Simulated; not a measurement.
# P8Na8, r2SCAN: a self-consistent calculation at fixed positions

Program: an electronic-structure code (development build), plane waves with its own PAW datasets. The cell matches entry 1528277 of the Crystallography Open Database, at 0.961 times its volume per atom.

## Input

Lengths are in Å, energies in eV and positions fractional. Keys for the starting density, mixing and convergence are left out.

```yaml
crystal:
  lattice:
    - [5.95854533, 0.0, 0.0]
    - [0.0, 5.56874318, 0.0]
    - [0.0, 0.0, 10.00854037]
  atoms:
    - { symbol: P, position: [0.4287, 0.402, 0.1341] }
    - { symbol: P, position: [0.0713, 0.598, 0.6341] }
    - { symbol: P, position: [0.9287, 0.098, 0.8659] }
    - { symbol: P, position: [0.5713, 0.902, 0.3659] }
    - { symbol: P, position: [0.3086, 0.1404, 0.2838] }
    - { symbol: P, position: [0.1914, 0.8596, 0.7838] }
    - { symbol: P, position: [0.8086, 0.3596, 0.7162] }
    - { symbol: P, position: [0.6914, 0.6404, 0.2162] }
    - { symbol: Na, position: [0.4174, 0.9089, 0.0318] }
    - { symbol: Na, position: [0.0826, 0.0911, 0.5318] }
    - { symbol: Na, position: [0.9174, 0.5911, 0.9682] }
    - { symbol: Na, position: [0.5826, 0.4089, 0.4682] }
    - { symbol: Na, position: [0.1338, 0.6367, 0.3313] }
    - { symbol: Na, position: [0.3662, 0.3633, 0.8313] }
    - { symbol: Na, position: [0.6338, 0.8633, 0.6687] }
    - { symbol: Na, position: [0.8662, 0.1367, 0.1687] }
kpoints:
  mp_grid: { grid: [3, 3, 2], shift: [0.0, 0.5, 0.5] }
magnetization:
  spin_polarized: false
scf:
  occupations: { method: fermi_dirac }
  lower_state_search: "off"
hamiltonian:
  pseudopotentials: { kind: paw }
  xc: r2scan
basis:
  ecutwfc: 500
```

## Result

- Free energy: -17990.3500 eV per cell, -1124.3969 eV per atom (its zero depends on the PAW datasets)
- Energy extrapolated to zero smearing: -17990.3499 eV per cell
- Valence electrons: 112
- k-points at the start of the run: 4
- Spin: not polarised

Electrons near each atom are the smooth valence density's integral over a sphere (radii in Å: P 1.39, Na 1.40). The spheres may overlap, only waves up to 11 Å⁻¹ are summed, and the values aren't ionic charges.

| Atom | Electrons |
|---|---|
| P 1 | 4.70 |
| P 2 | 4.70 |
| P 3 | 4.70 |
| P 4 | 4.70 |
| P 5 | 4.76 |
| P 6 | 4.76 |
| P 7 | 4.76 |
| P 8 | 4.76 |
| Na 9 | 8.30 |
| Na 10 | 8.30 |
| Na 11 | 8.30 |
| Na 12 | 8.30 |
| Na 13 | 8.28 |
| Na 14 | 8.28 |
| Na 15 | 8.28 |
| Na 16 | 8.28 |

Long-wave Fourier components of the smooth valence density, as its integral over the cell times exp(-iG·r), in electrons:

| h k l | d, Å | Re | Im |
|---|---|---|---|
| 1 0 1 | 5.120 | 0.00 | 1.79 |
| 1 0 -1 | 5.120 | 0.00 | -1.79 |
| 0 0 2 | 5.004 | -1.99 | 0.00 |
| 0 1 1 | 4.866 | 0.00 | 1.90 |
| 0 1 -1 | 4.866 | 0.00 | 1.90 |
| 1 1 0 | 4.069 | 0.00 | -0.63 |
| 1 -1 0 | 4.069 | 0.00 | -0.63 |
| 1 0 2 | 3.832 | 12.4 | 0.00 |
| 1 0 -2 | 3.832 | -12.4 | 0.00 |
| 1 1 1 | 3.769 | -8.78 | -6.25 |
| 1 1 -1 | 3.769 | -8.78 | 6.25 |
| 1 -1 1 | 3.769 | -8.78 | 6.25 |
| 1 -1 -1 | 3.769 | -8.78 | -6.25 |
| 0 1 2 | 3.722 | 0.00 | -14.2 |

This state isn't known to be the ground state.
